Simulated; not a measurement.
# W2Sb6, a composed functional: a self-consistent calculation at fixed positions

Program: an electronic-structure code (development build), plane waves with its own PAW datasets. The cell is a known structure type with other elements put in, at an estimated volume. It was generated, and needn't be a real material.

## Input

Lengths are in Å, energies in eV and positions fractional. Keys for the starting density, mixing and convergence are left out.

```yaml
crystal:
  lattice:
    - [7.32948588, 0.0, 0.0]
    - [0.0, 7.32948588, 0.0]
    - [0.0, 0.0, 5.43833992]
  atoms:
    - { symbol: W, position: [0.25, 0.25, 0.9336] }
    - { symbol: W, position: [0.75, 0.75, 0.0664] }
    - { symbol: Sb, position: [0.0, 0.0, 0.0] }
    - { symbol: Sb, position: [0.5, 0.0, 0.0] }
    - { symbol: Sb, position: [0.5, 0.5, 0.0] }
    - { symbol: Sb, position: [0.0, 0.5, 0.0] }
    - { symbol: Sb, position: [0.25, 0.25, 0.494] }
    - { symbol: Sb, position: [0.75, 0.75, 0.506] }
kpoints:
  mp_grid: { grid: [3, 3, 4], shift: [0.0, 0.0, 0.5] }
magnetization:
  spin_polarized: false
scf:
  occupations: { method: gaussian, width: 0.0284 }
  lower_state_search: "off"
hamiltonian:
  pseudopotentials: { kind: paw }
  xc: { exchange: rpw86, correlation: lda }
basis:
  ecutwfc: 420
```

## Result

- Free energy: -60640.6073 eV per cell, -7580.0759 eV per atom (its zero depends on the PAW datasets)
- Energy extrapolated to zero smearing: -60640.6053 eV per cell
- Valence electrons: 118
- k-points at the start of the run: 6
- Spin: not polarised

Electrons near each atom are the smooth valence density's integral over a sphere (radii in Å: W 1.40, Sb 1.40). The spheres may overlap, only waves up to 11 Å⁻¹ are summed, and the values aren't ionic charges.

| Atom | Electrons |
|---|---|
| W 1 | 12.70 |
| W 2 | 12.70 |
| Sb 3 | 13.19 |
| Sb 4 | 13.19 |
| Sb 5 | 13.19 |
| Sb 6 | 13.19 |
| Sb 7 | 13.25 |
| Sb 8 | 13.25 |

Long-wave Fourier components of the smooth valence density, as its integral over the cell times exp(-iG·r), in electrons:

| h k l | d, Å | Re | Im |
|---|---|---|---|
| 0 0 1 | 5.438 | 45.4 | 0.00 |
| 1 1 0 | 5.183 | -46.6 | 0.00 |
| 1 -1 0 | 5.183 | 46.6 | 0.00 |
| 0 1 1 | 4.367 | 7.48 | 0.00 |
| 0 1 -1 | 4.367 | -7.48 | 0.00 |
| 1 0 1 | 4.367 | 7.48 | 0.00 |
| 1 0 -1 | 4.367 | -7.48 | 0.00 |
| 1 1 1 | 3.752 | 4.13 | 0.00 |
| 1 1 -1 | 3.752 | 4.13 | 0.00 |
| 1 -1 1 | 3.752 | -4.13 | 0.00 |
| 1 -1 -1 | 3.752 | -4.13 | 0.00 |
| 0 2 0 | 3.665 | 2.57 | 0.00 |
| 2 0 0 | 3.665 | 2.57 | 0.00 |
| 0 2 1 | 3.039 | 40.3 | 0.00 |

This state isn't known to be the ground state.
